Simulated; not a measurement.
# NaBiK2Cl6, PBE: a self-consistent calculation at fixed positions

Program: an electronic-structure code (development build), plane waves with its own PAW datasets. The cell is a known structure type with other elements put in, at an estimated volume. It was generated, and needn't be a real material.

## Input

Lengths are in Å, energies in eV and positions fractional. Keys for the starting density, mixing and convergence are left out.

```yaml
crystal:
  lattice:
    - [0.0, 5.332527, 5.332527]
    - [5.332527, 0.0, 5.332527]
    - [5.332527, 5.332527, 0.0]
  atoms:
    - { symbol: Na, position: [0.0, 0.0, 0.0] }
    - { symbol: Bi, position: [0.5, 0.5, 0.5] }
    - { symbol: K, position: [0.25, 0.25, 0.25] }
    - { symbol: K, position: [0.75, 0.75, 0.75] }
    - { symbol: Cl, position: [0.7477, 0.2523, 0.2523] }
    - { symbol: Cl, position: [0.2523, 0.7477, 0.2523] }
    - { symbol: Cl, position: [0.2523, 0.7477, 0.7477] }
    - { symbol: Cl, position: [0.7477, 0.2523, 0.7477] }
    - { symbol: Cl, position: [0.2523, 0.2523, 0.7477] }
    - { symbol: Cl, position: [0.7477, 0.7477, 0.2523] }
kpoints:
  mp_grid: { grid: [3, 3, 3], shift: [0.0, 0.0, 0.0] }
magnetization:
  spin_polarized: false
scf:
  occupations: { method: gaussian, width: 0.0237 }
  lower_state_search: "off"
hamiltonian:
  pseudopotentials: { kind: paw }
  xc: pbe
basis:
  ecutwfc: 420
```

## Result

- Free energy: -23450.7883 eV per cell, -2345.0788 eV per atom (its zero depends on the PAW datasets)
- Energy extrapolated to zero smearing: -23450.7883 eV per cell
- Valence electrons: 84
- k-points at the start of the run: 4
- Spin: not polarised

Electrons near each atom are the smooth valence density's integral over a sphere (radii in Å: Na 1.40, Bi 1.40, K 1.40, Cl 1.28). The spheres may overlap, only waves up to 11 Å⁻¹ are summed, and the values aren't ionic charges.

| Atom | Electrons |
|---|---|
| Na 1 | 8.34 |
| Bi 2 | 12.65 |
| K 3 | 7.76 |
| K 4 | 7.76 |
| Cl 5 | 6.23 |
| Cl 6 | 6.23 |
| Cl 7 | 6.23 |
| Cl 8 | 6.23 |
| Cl 9 | 6.23 |
| Cl 10 | 6.23 |

Long-wave Fourier components of the smooth valence density, as its integral over the cell times exp(-iG·r), in electrons:

| h k l | d, Å | Re | Im |
|---|---|---|---|
| 0 0 1 | 6.157 | -4.76 | 0.00 |
| 0 1 0 | 6.157 | -4.76 | 0.00 |
| 1 0 0 | 6.157 | -4.76 | 0.00 |
| 1 1 1 | 6.157 | -4.76 | 0.00 |
| 0 1 1 | 5.332 | 16.9 | 0.00 |
| 1 0 1 | 5.332 | 16.9 | 0.00 |
| 1 1 0 | 5.332 | 16.9 | 0.00 |
| 0 1 -1 | 3.771 | 19.4 | 0.00 |
| 1 0 -1 | 3.771 | 19.4 | 0.00 |
| 1 1 2 | 3.771 | 19.4 | 0.00 |
| 1 2 1 | 3.771 | 19.4 | 0.00 |
| 1 -1 0 | 3.771 | 19.4 | 0.00 |
| 2 1 1 | 3.771 | 19.4 | 0.00 |
| 0 1 2 | 3.216 | -1.44 | 0.00 |

This state isn't known to be the ground state.
